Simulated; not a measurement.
# Se2HoK, a composed functional: a self-consistent calculation at fixed positions

Program: an electronic-structure code (development build), plane waves with its own PAW datasets. The cell is a known structure type with other elements put in, at an estimated volume. It was generated, and needn't be a real material.

## Input

Lengths are in Å, energies in eV and positions fractional. Keys for the starting density, mixing and convergence are left out.

```yaml
crystal:
  lattice:
    - [2.075357, 3.594617, 0.0]
    - [-2.075357, 3.594617, 0.0]
    - [0.0, -2.396411, 7.748223]
  atoms:
    - { symbol: Se, position: [0.23272, 0.23272, 0.69816] }
    - { symbol: Se, position: [0.76728, 0.76728, 0.30184] }
    - { symbol: Ho, position: [0.5, 0.5, 0.5] }
    - { symbol: K, position: [0.0, 0.0, 0.0] }
kpoints:
  mp_grid: { grid: [5, 5, 3], shift: [0.0, 0.0, 0.0] }
magnetization:
  spin_polarized: false
scf:
  occupations: { method: fermi_dirac }
  lower_state_search: standard
hamiltonian:
  pseudopotentials: { kind: paw }
  xc: { exchange: r2scan, correlation: pbe }
basis:
  ecutwfc: 500
```

## Result

- Free energy: -23831.8546 eV per cell, -5957.9637 eV per atom (its zero depends on the PAW datasets)
- Energy extrapolated to zero smearing: -23831.6805 eV per cell
- Valence electrons: 62
- k-points at the start of the run: 24
- Spin: not polarised

Electrons near each atom are the smooth valence density's integral over a sphere (radii in Å: Se 1.40, Ho 1.40, K 1.40). The spheres may overlap, only waves up to 11 Å⁻¹ are summed, and the values aren't ionic charges.

| Atom | Electrons |
|---|---|
| Se 1 | 15.15 |
| Se 2 | 15.15 |
| Ho 3 | 18.78 |
| K 4 | 7.86 |

Long-wave Fourier components of the smooth valence density, as its integral over the cell times exp(-iG·r), in electrons:

| h k l | d, Å | Re | Im |
|---|---|---|---|
| 0 0 1 | 7.748 | -20.9 | 0.00 |
| 0 0 2 | 3.874 | 1.49 | 0.00 |
| 0 1 0 | 3.552 | -6.47 | 0.00 |
| 1 0 0 | 3.552 | -6.47 | 0.00 |
| 1 1 -1 | 3.552 | -6.45 | 0.00 |
| 0 1 -1 | 3.434 | -2.98 | 0.00 |
| 1 0 -1 | 3.434 | -2.98 | 0.00 |
| 1 1 0 | 3.434 | -2.97 | 0.00 |
| 0 1 1 | 3.057 | 38.9 | 0.00 |
| 1 0 1 | 3.057 | 38.9 | 0.00 |
| 1 1 -2 | 3.057 | 38.9 | 0.00 |
| 0 1 -2 | 2.844 | 2.72 | 0.00 |
| 1 0 -2 | 2.844 | 2.72 | 0.00 |
| 1 1 1 | 2.844 | 2.72 | 0.00 |

This state isn't known to be the ground state.
